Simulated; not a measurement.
# SbCa4, a composed functional: a self-consistent calculation at fixed positions

Program: an electronic-structure code (development build), plane waves with its own PAW datasets. The cell is a known structure type with other elements put in, then strained and with its atoms displaced. It was generated, and needn't be a real material.

## Input

Lengths are in Å, energies in eV and positions fractional. Keys for the starting density, mixing and convergence are left out.

```yaml
crystal:
  lattice:
    - [4.973069, 0.049045, -0.011825]
    - [0.049045, 5.06307, -0.139158]
    - [-0.011825, -0.139158, 5.129738]
  atoms:
    - { symbol: Sb, position: [0.464817, 0.522747, 0.506693] }
    - { symbol: Ca, position: [0.024242, 0.050284, 0.990167] }
    - { symbol: Ca, position: [0.979823, 0.531386, 0.490106] }
    - { symbol: Ca, position: [0.509197, 0.009127, 0.480534] }
    - { symbol: Ca, position: [0.523438, 0.468126, 0.998927] }
kpoints:
  mp_grid: { grid: [4, 4, 4], shift: [0.0, 0.5, 0.5] }
magnetization:
  spin_polarized: false
scf:
  occupations: { method: fermi_dirac }
  lower_state_search: "off"
hamiltonian:
  pseudopotentials: { kind: paw }
  xc:
    exchange: { pbe: { weight: 1.0, kappa: 0.576, mu: 0.1126 } }
    correlation: { pbe: { weight: 1.0, beta: 0.0602 } }
basis:
  ecutwfc: 420
```

## Result

- Free energy: -13534.1690 eV per cell, -2706.8338 eV per atom (its zero depends on the PAW datasets)
- Energy extrapolated to zero smearing: -13534.0740 eV per cell
- Valence electrons: 55
- k-points at the start of the run: 32
- Spin: not polarised

Electrons near each atom are the smooth valence density's integral over a sphere (radii in Å: Sb 1.40, Ca 1.40). The spheres may overlap, only waves up to 11 Å⁻¹ are summed, and the values aren't ionic charges.

| Atom | Electrons |
|---|---|
| Sb 1 | 13.91 |
| Ca 2 | 8.44 |
| Ca 3 | 8.93 |
| Ca 4 | 8.86 |
| Ca 5 | 8.82 |

Long-wave Fourier components of the smooth valence density, as its integral over the cell times exp(-iG·r), in electrons:

| h k l | d, Å | Re | Im |
|---|---|---|---|
| 0 0 1 | 5.124 | -12.4 | -0.40 |
| 0 1 0 | 5.057 | -12.3 | -1.11 |
| 1 0 0 | 4.972 | -12.0 | -1.27 |
| 0 1 -1 | 3.701 | 9.89 | -5.17 |
| 1 1 0 | 3.580 | 9.49 | -0.52 |
| 1 0 -1 | 3.575 | 9.65 | 0.77 |
| 1 0 1 | 3.562 | 10.1 | 1.37 |
| 1 -1 0 | 3.512 | 9.22 | 0.51 |
| 0 1 1 | 3.505 | 9.78 | -5.95 |
| 1 1 -1 | 2.994 | 12.4 | -5.63 |
| 1 -1 1 | 2.945 | 12.7 | -0.67 |
| 1 1 1 | 2.879 | 12.5 | -2.08 |
| 1 -1 -1 | 2.850 | 12.9 | -3.94 |
| 0 0 2 | 2.562 | 27.1 | 1.83 |

This state isn't known to be the ground state.
